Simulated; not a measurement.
# PdCoO2, PBE: a self-consistent calculation at fixed positions

Program: an electronic-structure code (development build), plane waves with its own PAW datasets. The cell is strained, with displaced atoms. It was generated, and needn't be a real material.

## Input

Lengths are in Å, energies in eV and positions fractional. Keys for the starting density, mixing and convergence are left out.

```yaml
crystal:
  lattice:
    - [1.374612, 2.389068, -0.033901]
    - [-1.402184, 2.404986, -0.01173]
    - [-0.037255, -1.653208, 5.781881]
  atoms:
    - { symbol: Pd, position: [0.018078, 0.982424, 0.981812], spin: 1, spin_axis: [1.0, 0.0, 0.0] }
    - { symbol: Co, position: [0.507082, 0.46226, 0.507125], spin: 3, spin_axis: [1.0, 0.0, 0.0] }
    - { symbol: O, position: [0.214539, 0.017595, 0.341353] }
    - { symbol: O, position: [0.930441, 0.877253, 0.694492] }
kpoints:
  mp_grid: { grid: [7, 7, 3], shift: [0.5, 0.0, 0.5] }
magnetization:
  noncollinear: true
  spin_orbit: false
  spin_spiral: { q: [-0.47, -0.162, 0.092] }
scf:
  occupations: { method: gaussian, width: 0.0234 }
hamiltonian:
  pseudopotentials: { kind: paw }
  xc: pbe
basis:
  ecutwfc: 420
```

## Result

- Free energy: -13230.2579 eV per cell, -3307.5645 eV per atom (its zero depends on the PAW datasets)
- Energy extrapolated to zero smearing: -13230.2578 eV per cell
- Valence electrons: 47
- k-points at the start of the run: 74
- Spin: spinor wavefunctions, with every site's spin moment under 0.01 μB

Electrons near each atom are the smooth valence density's integral over a sphere (radii in Å: Pd 1.40, Co 1.39, O 0.95). The spheres may overlap, only waves up to 11 Å⁻¹ are summed, and the values aren't ionic charges.

| Atom | Electrons |
|---|---|
| Pd 1 | 18.21 |
| Co 2 | 18.35 |
| O 3 | 5.79 |
| O 4 | 6.00 |

Long-wave Fourier components of the smooth valence density, as its integral over the cell times exp(-iG·r), in electrons:

| h k l | d, Å | Re | Im |
|---|---|---|---|
| 0 0 1 | 5.765 | -4.59 | 3.01 |
| 0 0 2 | 2.883 | 18.2 | 2.63 |
| 0 1 0 | 2.393 | 4.83 | 0.61 |
| 1 1 -1 | 2.380 | 4.14 | -3.73 |
| 1 0 0 | 2.360 | 2.33 | -2.56 |
| 0 1 -1 | 2.323 | 19.2 | 2.89 |
| 1 0 -1 | 2.318 | 22.3 | -3.04 |
| 1 1 0 | 2.298 | 21.0 | 1.82 |
| 1 1 -2 | 2.113 | 11.5 | 0.36 |
| 0 1 1 | 2.112 | 12.7 | 2.62 |
| 1 0 1 | 2.071 | 12.4 | 2.47 |
| 1 0 -2 | 1.988 | -8.41 | -1.57 |
| 0 1 -2 | 1.976 | -6.22 | -6.68 |
| 1 1 1 | 1.952 | -7.69 | 0.76 |

This state isn't known to be the ground state.
